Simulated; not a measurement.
# ErSi2Al2, HSE06: a self-consistent calculation at fixed positions

Program: an electronic-structure code (development build), plane waves with its own PAW datasets. The cell is a known structure type with other elements put in, at an estimated volume. It was generated, and needn't be a real material.

## Input

Lengths are in Å, energies in eV and positions fractional. Keys for the starting density, mixing and convergence are left out.

```yaml
crystal:
  lattice:
    - [2.053326, 3.556463, 0.0]
    - [-2.053326, 3.556463, 0.0]
    - [0.0, 0.0, 7.129919]
  atoms:
    - { symbol: Er, position: [0.0, 0.0, 0.0] }
    - { symbol: Si, position: [0.33333, 0.33334, 0.2617] }
    - { symbol: Si, position: [0.66667, 0.66666, 0.7383] }
    - { symbol: Al, position: [0.33333, 0.33334, 0.6298] }
    - { symbol: Al, position: [0.66667, 0.66666, 0.3702] }
kpoints:
  mp_grid: { grid: [3, 3, 2], shift: [0, 0, 0] }
magnetization:
  spin_polarized: false
scf:
  occupations: { method: fermi_dirac }
hamiltonian:
  pseudopotentials: { kind: paw }
  xc: hse06
basis:
  ecutwfc: 420
```

## Result

The hybrid ran on the mesh above. Its free energy and density were then corrected to a 5×5×3 mesh, by adding the change that a PBE run showed between the two meshes.

- Free energy: -14434.1697 eV per cell, -2886.8339 eV per atom (its zero depends on the PAW datasets)
- Valence electrons: 36
- Spin: not polarised

Electrons near each atom are the smooth valence density's integral over a sphere (radii in Å: Er 1.40, Si 1.40, Al 1.40). The spheres may overlap, only waves up to 11 Å⁻¹ are summed, and the values aren't ionic charges.

| Atom | Electrons |
|---|---|
| Er 1 | 20.03 |
| Si 2 | 3.50 |
| Si 3 | 3.50 |
| Al 4 | 2.16 |
| Al 5 | 2.16 |

Long-wave Fourier components of the smooth valence density, as its integral over the cell times exp(-iG·r), in electrons:

| h k l | d, Å | Re | Im |
|---|---|---|---|
| 0 0 1 | 7.130 | 16.5 | 0.00 |
| 0 0 2 | 3.565 | 12.6 | 0.00 |
| 0 1 0 | 3.557 | 13.5 | 0.00 |
| 1 0 0 | 3.557 | 13.5 | 0.00 |
| 1 1 0 | 3.557 | 13.5 | 0.00 |
| 0 1 1 | 3.183 | 14.2 | 0.00 |
| 0 1 -1 | 3.183 | 17.2 | 0.00 |
| 1 0 1 | 3.183 | 14.2 | 0.00 |
| 1 0 -1 | 3.183 | 17.2 | 0.00 |
| 1 1 1 | 3.183 | 17.2 | 0.00 |
| 1 1 -1 | 3.183 | 14.2 | 0.00 |
| 0 1 2 | 2.518 | 13.4 | 0.00 |
| 0 1 -2 | 2.518 | 13.6 | 0.00 |
| 1 0 2 | 2.518 | 13.4 | 0.00 |

This state isn't known to be the ground state.
